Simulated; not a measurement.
# Nb6Ga4, RPBE: a self-consistent calculation at fixed positions

Program: an electronic-structure code (development build), plane waves with its own PAW datasets. The cell matches entry 1523839 of the Crystallography Open Database, at 0.976 times its volume per atom.

## Input

Lengths are in Å, energies in eV and positions fractional. Keys for the starting density, mixing and convergence are left out.

```yaml
crystal:
  lattice:
    - [6.86526133, 0.0, 0.0]
    - [0.0, 6.86526133, 0.0]
    - [0.0, 0.0, 3.47131099]
  atoms:
    - { symbol: Nb, position: [0.18, 0.68, 0.5] }
    - { symbol: Nb, position: [0.32, 0.18, 0.5] }
    - { symbol: Nb, position: [0.82, 0.32, 0.5] }
    - { symbol: Nb, position: [0.68, 0.82, 0.5] }
    - { symbol: Ga, position: [0.38, 0.88, 0.0] }
    - { symbol: Ga, position: [0.12, 0.38, 0.0] }
    - { symbol: Ga, position: [0.62, 0.12, 0.0] }
    - { symbol: Ga, position: [0.88, 0.62, 0.0] }
    - { symbol: Nb, position: [0.0, 0.0, 0.0] }
    - { symbol: Nb, position: [0.5, 0.5, 0.0] }
kpoints:
  mp_grid: { grid: [3, 3, 5], shift: [0.0, 0.0, 0.0] }
magnetization:
  spin_polarized: false
scf:
  occupations: { method: fermi_dirac }
  lower_state_search: "off"
hamiltonian:
  pseudopotentials: { kind: paw }
  xc: rpbe
basis:
  ecutwfc: 420
```

## Result

- Free energy: -42512.5872 eV per cell, -4251.2587 eV per atom (its zero depends on the PAW datasets)
- Energy extrapolated to zero smearing: -42512.5104 eV per cell
- Valence electrons: 130
- k-points at the start of the run: 9
- Spin: not polarised

Electrons near each atom are the smooth valence density's integral over a sphere (radii in Å: Nb 1.40, Ga 1.40). The spheres may overlap, only waves up to 11 Å⁻¹ are summed, and the values aren't ionic charges.

| Atom | Electrons |
|---|---|
| Nb 1 | 11.41 |
| Nb 2 | 11.41 |
| Nb 3 | 11.41 |
| Nb 4 | 11.41 |
| Ga 5 | 12.73 |
| Ga 6 | 12.73 |
| Ga 7 | 12.73 |
| Ga 8 | 12.73 |
| Nb 9 | 11.34 |
| Nb 10 | 11.34 |

Long-wave Fourier components of the smooth valence density, as its integral over the cell times exp(-iG·r), in electrons:

| h k l | d, Å | Re | Im |
|---|---|---|---|
| 1 1 0 | 4.854 | -10.9 | 0.00 |
| 1 -1 0 | 4.854 | -10.9 | 0.00 |
| 0 0 1 | 3.471 | 23.5 | 0.00 |
| 0 2 0 | 3.433 | -1.86 | 0.00 |
| 2 0 0 | 3.433 | -1.86 | 0.00 |
| 1 2 0 | 3.070 | 5.86 | 0.00 |
| 1 -2 0 | 3.070 | -5.86 | 0.00 |
| 2 1 0 | 3.070 | -5.86 | 0.00 |
| 2 -1 0 | 3.070 | 5.86 | 0.00 |
| 1 1 1 | 2.824 | -1.60 | 0.00 |
| 1 1 -1 | 2.824 | -1.60 | 0.00 |
| 1 -1 1 | 2.824 | -1.60 | 0.00 |
| 1 -1 -1 | 2.824 | -1.60 | 0.00 |
| 0 2 1 | 2.441 | 25.4 | 0.00 |

This state isn't known to be the ground state.
